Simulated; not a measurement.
# BaNa2F8, r2SCAN with spin-orbit coupling: a self-consistent calculation at fixed positions

Program: an electronic-structure code (development build), plane waves with its own PAW datasets. The cell is a crystal's, with a point defect. It was generated, and needn't be a real material.

## Input

Lengths are in Å, energies in eV and positions fractional. Keys for the starting density, mixing and convergence are left out.

```yaml
crystal:
  lattice:
    - [-0.05723, 5.764175, -0.043202]
    - [5.798169, -0.05723, 0.040015]
    - [2.830512, 2.896611, -5.623349]
  atoms:
    - { symbol: Ba, position: [0.965134, 0.967991, 0.019216] }
    - { symbol: Na, position: [0.772148, 0.24305, 0.487286] }
    - { symbol: Na, position: [0.267044, 0.734816, 0.49966] }
    - { symbol: F, position: [0.348633, 0.376891, 0.77979] }
    - { symbol: F, position: [0.37872, 0.879042, 0.784976] }
    - { symbol: F, position: [0.894907, 0.871358, 0.766209] }
    - { symbol: F, position: [0.849285, 0.363785, 0.749543] }
    - { symbol: F, position: [0.662856, 0.139851, 0.216197] }
    - { symbol: F, position: [0.627873, 0.621716, 0.277048] }
    - { symbol: F, position: [0.122121, 0.646017, 0.220115] }
    - { symbol: F, position: [0.113956, 0.112593, 0.212233] }
kpoints:
  mp_grid: { grid: [4, 4, 3], shift: [0.5, 0.5, 0.0] }
magnetization:
  noncollinear: true
  spin_orbit: true
scf:
  occupations: { method: fermi_dirac }
hamiltonian:
  pseudopotentials: { kind: paw_fr }
  xc: r2scan
basis:
  ecutwfc: 500
```

## Result

- Free energy: -15401.7030 eV per cell, -1400.1548 eV per atom (its zero depends on the PAW datasets)
- Energy extrapolated to zero smearing: -15401.4670 eV per cell
- Valence electrons: 84
- k-points at the start of the run: 24
- Spin: spinor wavefunctions, with every site's spin moment under 0.01 μB

Electrons near each atom are the smooth valence density's integral over a sphere (radii in Å: Ba 1.40, Na 1.40, F 0.96). The spheres may overlap, only waves up to 11 Å⁻¹ are summed, and the values aren't ionic charges.

| Atom | Electrons |
|---|---|
| Ba 1 | 7.48 |
| Na 2 | 8.21 |
| Na 3 | 8.19 |
| F 4 | 6.49 |
| F 5 | 6.53 |
| F 6 | 6.59 |
| F 7 | 6.52 |
| F 8 | 6.59 |
| F 9 | 6.62 |
| F 10 | 6.57 |
| F 11 | 6.57 |

Long-wave Fourier components of the smooth valence density, as its integral over the cell times exp(-iG·r), in electrons:

| h k l | d, Å | Re | Im |
|---|---|---|---|
| 0 0 1 | 5.621 | -2.50 | -1.24 |
| 0 1 0 | 5.181 | 6.57 | 1.44 |
| 1 0 1 | 5.160 | 9.41 | -3.44 |
| 0 1 1 | 5.123 | 9.77 | -0.84 |
| 1 0 0 | 5.097 | 8.56 | 2.35 |
| 1 -1 0 | 4.128 | -9.24 | 2.21 |
| 1 1 1 | 4.047 | -9.48 | 1.42 |
| 1 -1 1 | 3.360 | 16.4 | -2.63 |
| 1 -1 -1 | 3.295 | 15.8 | -2.28 |
| 1 1 2 | 3.286 | 16.6 | -0.52 |
| 1 1 0 | 3.283 | 21.5 | 0.58 |
| 0 1 -1 | 3.167 | 5.95 | 0.19 |
| 1 0 2 | 3.163 | 0.84 | -7.04 |
| 0 1 2 | 3.127 | -0.02 | -2.71 |

A later search on this cell and these settings reached a state 68 meV per atom lower, so the state above isn't the ground state.
